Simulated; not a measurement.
# Se4Li2Nb2, PBE +U with spin-orbit coupling: a self-consistent calculation at fixed positions

Program: an electronic-structure code (development build), plane waves with its own PAW datasets. The cell is a known structure type with other elements put in, then strained and with its atoms displaced. It was generated, and needn't be a real material.

## Input

Lengths are in Å, energies in eV and positions fractional. Keys for the starting density, mixing and convergence are left out.

```yaml
crystal:
  lattice:
    - [1.738053, 3.028817, 0.002677]
    - [-1.737777, 3.028658, 0.008002]
    - [-0.020622, 0.023877, 13.482914]
  atoms:
    - { symbol: Se, position: [0.338046, 0.307344, 0.133501] }
    - { symbol: Se, position: [0.708344, 0.61021, 0.628085] }
    - { symbol: Se, position: [0.393179, 0.300462, 0.372424] }
    - { symbol: Se, position: [0.634609, 0.69647, 0.870758] }
    - { symbol: Li, position: [0.025379, 0.012747, 0.008029] }
    - { symbol: Li, position: [0.051873, 0.962329, 0.503896] }
    - { symbol: Nb, position: [0.984067, 0.003028, 0.24752], spin: 1, spin_axis: [-0.00153, 0.00177, 1.0] }
    - { symbol: Nb, position: [0.048499, 0.984309, 0.748038], spin: 1, spin_axis: [-0.00153, 0.00177, 1.0] }
kpoints:
  mp_grid: { grid: [6, 6, 2], shift: [0.0, 0.0, 0.5] }
magnetization:
  noncollinear: true
  spin_orbit: true
scf:
  occupations: { method: fermi_dirac, width: 0.0563 }
hamiltonian:
  pseudopotentials: { kind: paw_fr }
  xc: pbe
  hubbard:
    projectors: all-electron-ortho-atomic
    sites: [{ species: Nb, l: d, u_eff: 1.69 }]
basis:
  ecutwfc: 420
```

## Result

- Free energy: -31396.7482 eV per cell, -3924.5935 eV per atom (its zero depends on the PAW datasets)
- Energy extrapolated to zero smearing: -31396.7482 eV per cell
- Valence electrons: 96
- k-points at the start of the run: 72
- Spin: spinor wavefunctions, with every site's spin moment under 0.01 μB

Electrons near each atom are the smooth valence density's integral over a sphere (radii in Å: Se 1.40, Li 1.40, Nb 1.40). The spheres may overlap, only waves up to 11 Å⁻¹ are summed, and the values aren't ionic charges.

| Atom | Electrons |
|---|---|
| Se 1 | 15.37 |
| Se 2 | 15.30 |
| Se 3 | 15.24 |
| Se 4 | 15.26 |
| Li 5 | 2.77 |
| Li 6 | 2.82 |
| Nb 7 | 11.52 |
| Nb 8 | 11.47 |

Eigenvalues of the Hubbard occupation matrices (spin and orbital together):

- Nb 7 4d: 0.35 0.35 0.39 0.39 0.43 0.43 0.49 0.49 0.55 0.55
- Nb 8 4d: 0.34 0.34 0.38 0.38 0.43 0.43 0.49 0.49 0.55 0.55

Long-wave Fourier components of the smooth valence density, as its integral over the cell times exp(-iG·r), in electrons:

| h k l | d, Å | Re | Im |
|---|---|---|---|
| 0 0 1 | 13.483 | -0.47 | -0.32 |
| 0 0 2 | 6.741 | -20.6 | -0.94 |
| 0 0 3 | 4.494 | -1.24 | 0.57 |
| 0 0 4 | 3.371 | -27.4 | 1.64 |
| 1 1 0 | 3.029 | -3.27 | -2.03 |
| 1 0 0 | 3.015 | -7.61 | 0.39 |
| 0 1 0 | 3.015 | -2.08 | -2.50 |
| 1 1 1 | 2.957 | 27.1 | -0.89 |
| 1 1 -1 | 2.953 | -31.7 | -1.62 |
| 0 1 1 | 2.945 | -24.8 | -1.40 |
| 1 0 -1 | 2.943 | 21.5 | -5.57 |
| 1 0 1 | 2.942 | -23.1 | -0.09 |
| 0 1 -1 | 2.939 | 31.1 | 5.42 |
| 1 1 2 | 2.766 | -9.47 | 1.21 |

This state isn't known to be the ground state.
